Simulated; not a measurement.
# H2O8Be2, r2SCAN: a self-consistent calculation at fixed positions

Program: an electronic-structure code (development build), plane waves with its own PAW datasets. The cell is a known structure type with other elements put in, at an estimated volume. It was generated, and needn't be a real material.

## Input

Lengths are in Å, energies in eV and positions fractional. Keys for the starting density, mixing and convergence are left out.

```yaml
crystal:
  lattice:
    - [2.579048, 3.801872, 0.0]
    - [2.579048, -3.801872, 0.0]
    - [0.0, 0.0, -5.536985]
  atoms:
    - { symbol: H, position: [0.0, 0.0, 0.0] }
    - { symbol: H, position: [0.0, 0.0, 0.5] }
    - { symbol: O, position: [0.241, 0.759, 0.974] }
    - { symbol: O, position: [0.759, 0.241, 0.474] }
    - { symbol: O, position: [0.759, 0.241, 0.026] }
    - { symbol: O, position: [0.241, 0.759, 0.526] }
    - { symbol: O, position: [0.726, 0.776, 0.75] }
    - { symbol: O, position: [0.274, 0.224, 0.25] }
    - { symbol: O, position: [0.776, 0.726, 0.25] }
    - { symbol: O, position: [0.224, 0.274, 0.75] }
    - { symbol: Be, position: [0.355, 0.645, 0.75] }
    - { symbol: Be, position: [0.645, 0.355, 0.25] }
kpoints:
  mp_grid: { grid: [4, 4, 3], shift: [0.5, 0.5, 0.0] }
magnetization:
  spin_polarized: false
scf:
  occupations: { method: fermi_dirac }
  lower_state_search: "off"
hamiltonian:
  pseudopotentials: { kind: paw }
  xc: r2scan
basis:
  ecutwfc: 500
```

## Result

- Free energy: -4737.0488 eV per cell, -394.7541 eV per atom (its zero depends on the PAW datasets)
- Energy extrapolated to zero smearing: -4736.7700 eV per cell
- Valence electrons: 54
- k-points at the start of the run: 12
- Spin: not polarised

Electrons near each atom are the smooth valence density's integral over a sphere (radii in Å: H 0.66, O 0.95, Be 1.31). The spheres may overlap, only waves up to 11 Å⁻¹ are summed, and the values aren't ionic charges.

| Atom | Electrons |
|---|---|
| H 1 | 0.30 |
| H 2 | 0.30 |
| O 3 | 5.35 |
| O 4 | 5.35 |
| O 5 | 5.35 |
| O 6 | 5.35 |
| O 7 | 5.34 |
| O 8 | 5.34 |
| O 9 | 5.34 |
| O 10 | 5.34 |
| Be 11 | 5.71 |
| Be 12 | 5.71 |

Long-wave Fourier components of the smooth valence density, as its integral over the cell times exp(-iG·r), in electrons:

| h k l | d, Å | Re | Im |
|---|---|---|---|
| 0 1 0 | 4.269 | 1.30 | 0.00 |
| 1 0 0 | 4.269 | 1.30 | 0.00 |
| 1 -1 0 | 3.802 | -0.18 | 0.00 |
| 0 1 1 | 3.381 | -4.08 | 0.00 |
| 0 1 -1 | 3.381 | 4.08 | 0.00 |
| 1 0 1 | 3.381 | 4.08 | 0.00 |
| 1 0 -1 | 3.381 | -4.08 | 0.00 |
| 1 -1 1 | 3.134 | -6.30 | 0.00 |
| 1 -1 -1 | 3.134 | 6.30 | 0.00 |
| 0 0 2 | 2.768 | -1.24 | 0.00 |
| 1 1 0 | 2.579 | 1.64 | 0.00 |
| 0 1 2 | 2.323 | 1.53 | 0.00 |
| 0 1 -2 | 2.323 | 1.53 | 0.00 |
| 1 0 2 | 2.323 | 1.53 | 0.00 |

This state isn't known to be the ground state.
